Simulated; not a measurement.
# Si3Pb6, r2SCAN: a self-consistent calculation at fixed positions

Program: an electronic-structure code (development build), plane waves with its own PAW datasets. The cell is a known structure type with other elements put in, then strained and with its atoms displaced. It was generated, and needn't be a real material.

## Input

Lengths are in Å, energies in eV and positions fractional. Keys for the starting density, mixing and convergence are left out.

```yaml
crystal:
  lattice:
    - [8.278279, -0.124515, 0.123993]
    - [-4.246972, 7.099756, 0.011251]
    - [0.058798, 0.040107, 3.922061]
  atoms:
    - { symbol: Si, position: [0.007413, 0.999716, 0.525777] }
    - { symbol: Si, position: [0.340764, 0.666023, 0.99618] }
    - { symbol: Si, position: [0.662817, 0.323668, 0.965781] }
    - { symbol: Pb, position: [0.597747, 0.983713, 0.498214] }
    - { symbol: Pb, position: [0.397679, 0.399918, 0.514902] }
    - { symbol: Pb, position: [0.998751, 0.606385, 0.506418] }
    - { symbol: Pb, position: [0.257609, 0.007941, 0.980743] }
    - { symbol: Pb, position: [0.753566, 0.756877, 0.002378] }
    - { symbol: Pb, position: [0.987387, 0.250063, 0.996821] }
kpoints:
  mp_grid: { grid: [3, 3, 5], shift: [0.0, 0.5, 0.0] }
magnetization:
  spin_polarized: false
scf:
  occupations: { method: fermi_dirac, width: 0.0138 }
  lower_state_search: "off"
hamiltonian:
  pseudopotentials: { kind: paw }
  xc: r2scan
basis:
  ecutwfc: 500
```

## Result

- Free energy: -73438.1458 eV per cell, -8159.7940 eV per atom (its zero depends on the PAW datasets)
- Energy extrapolated to zero smearing: -73438.1433 eV per cell
- Valence electrons: 96
- k-points at the start of the run: 23
- Spin: not polarised

Electrons near each atom are the smooth valence density's integral over a sphere (radii in Å: Si 1.40, Pb 1.40). The spheres may overlap, only waves up to 11 Å⁻¹ are summed, and the values aren't ionic charges.

| Atom | Electrons |
|---|---|
| Si 1 | 3.25 |
| Si 2 | 2.94 |
| Si 3 | 2.92 |
| Pb 4 | 11.99 |
| Pb 5 | 11.96 |
| Pb 6 | 11.95 |
| Pb 7 | 12.07 |
| Pb 8 | 12.08 |
| Pb 9 | 12.04 |

Long-wave Fourier components of the smooth valence density, as its integral over the cell times exp(-iG·r), in electrons:

| h k l | d, Å | Re | Im |
|---|---|---|---|
| 1 -1 0 | 7.229 | 4.81 | 0.76 |
| 1 0 0 | 7.037 | 4.12 | 0.68 |
| 0 1 0 | 7.034 | 5.58 | 0.93 |
| 2 -1 0 | 4.136 | -18.1 | -2.16 |
| 1 -2 0 | 4.135 | -14.9 | 1.55 |
| 1 1 0 | 4.027 | -16.9 | 1.24 |
| 0 0 1 | 3.920 | 1.86 | 3.07 |
| 2 -2 0 | 3.615 | 3.19 | -0.98 |
| 2 0 0 | 3.518 | 5.47 | 2.75 |
| 0 2 0 | 3.517 | 4.36 | 1.36 |
| 1 0 1 | 3.479 | 12.0 | 0.88 |
| 1 -1 1 | 3.469 | 10.9 | 0.51 |
| 0 1 1 | 3.456 | 11.9 | -1.50 |
| 1 -1 -1 | 3.424 | 8.13 | -0.54 |

This state isn't known to be the ground state.
